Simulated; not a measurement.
# Mn2Ba2Ge2Si, PBE: a self-consistent calculation at fixed positions

Program: an electronic-structure code (development build), plane waves with its own PAW datasets. The cell is a crystal's, with a point defect. It was generated, and needn't be a real material.

## Input

Lengths are in Å, energies in eV and positions fractional. Keys for the starting density, mixing and convergence are left out.

```yaml
crystal:
  lattice:
    - [4.632409, -0.020129, 0.008023]
    - [-0.020129, 4.636845, -0.016621]
    - [0.01412, -0.029253, 8.155987]
  atoms:
    - { symbol: Mn, position: [0.976648, 0.982954, 0.015545] }
    - { symbol: Mn, position: [0.519905, 0.490518, 0.008564] }
    - { symbol: Ba, position: [0.507177, 0.000724, 0.666692] }
    - { symbol: Ba, position: [0.000289, 0.50224, 0.333519] }
    - { symbol: Ge, position: [0.485863, 0.978275, 0.187148] }
    - { symbol: Ge, position: [0.989272, 0.482404, 0.811701] }
    - { symbol: Si, position: [0.389632, 0.052, 0.97028] }
kpoints:
  mp_grid: { grid: [4, 4, 3], shift: [0.5, 0.5, 0.5] }
magnetization:
  spin_polarized: false
scf:
  occupations: { method: fermi_dirac }
  lower_state_search: "off"
hamiltonian:
  pseudopotentials: { kind: paw }
  xc: pbe
basis:
  ecutwfc: 420
```

## Result

- Free energy: -28917.7838 eV per cell, -4131.1120 eV per atom (its zero depends on the PAW datasets)
- Energy extrapolated to zero smearing: -28917.6474 eV per cell
- Valence electrons: 82
- k-points at the start of the run: 24
- Spin: not polarised

Electrons near each atom are the smooth valence density's integral over a sphere (radii in Å: Mn 1.40, Ba 1.40, Ge 1.40, Si 1.40). The spheres may overlap, only waves up to 11 Å⁻¹ are summed, and the values aren't ionic charges.

| Atom | Electrons |
|---|---|
| Mn 1 | 14.65 |
| Mn 2 | 14.50 |
| Ba 3 | 7.49 |
| Ba 4 | 7.37 |
| Ge 5 | 13.46 |
| Ge 6 | 12.73 |
| Si 7 | 5.08 |

Long-wave Fourier components of the smooth valence density, as its integral over the cell times exp(-iG·r), in electrons:

| h k l | d, Å | Re | Im |
|---|---|---|---|
| 0 0 1 | 8.156 | 33.4 | -1.46 |
| 0 1 0 | 4.637 | 2.31 | 0.16 |
| 1 0 0 | 4.632 | -1.95 | 1.87 |
| 0 0 2 | 4.078 | 4.38 | -2.94 |
| 0 1 -1 | 4.043 | -0.98 | 11.6 |
| 1 0 1 | 4.034 | -3.00 | 12.5 |
| 1 0 -1 | 4.022 | -0.35 | -8.98 |
| 0 1 1 | 4.019 | 4.75 | -11.6 |
| 1 -1 0 | 3.291 | -7.34 | -1.89 |
| 1 1 0 | 3.263 | -7.60 | -2.32 |
| 0 1 -2 | 3.073 | -0.90 | 20.1 |
| 1 0 2 | 3.066 | -1.32 | 20.6 |
| 1 -1 1 | 3.060 | 16.5 | -4.07 |
| 1 0 -2 | 3.056 | -0.89 | -16.3 |

This state isn't known to be the ground state.
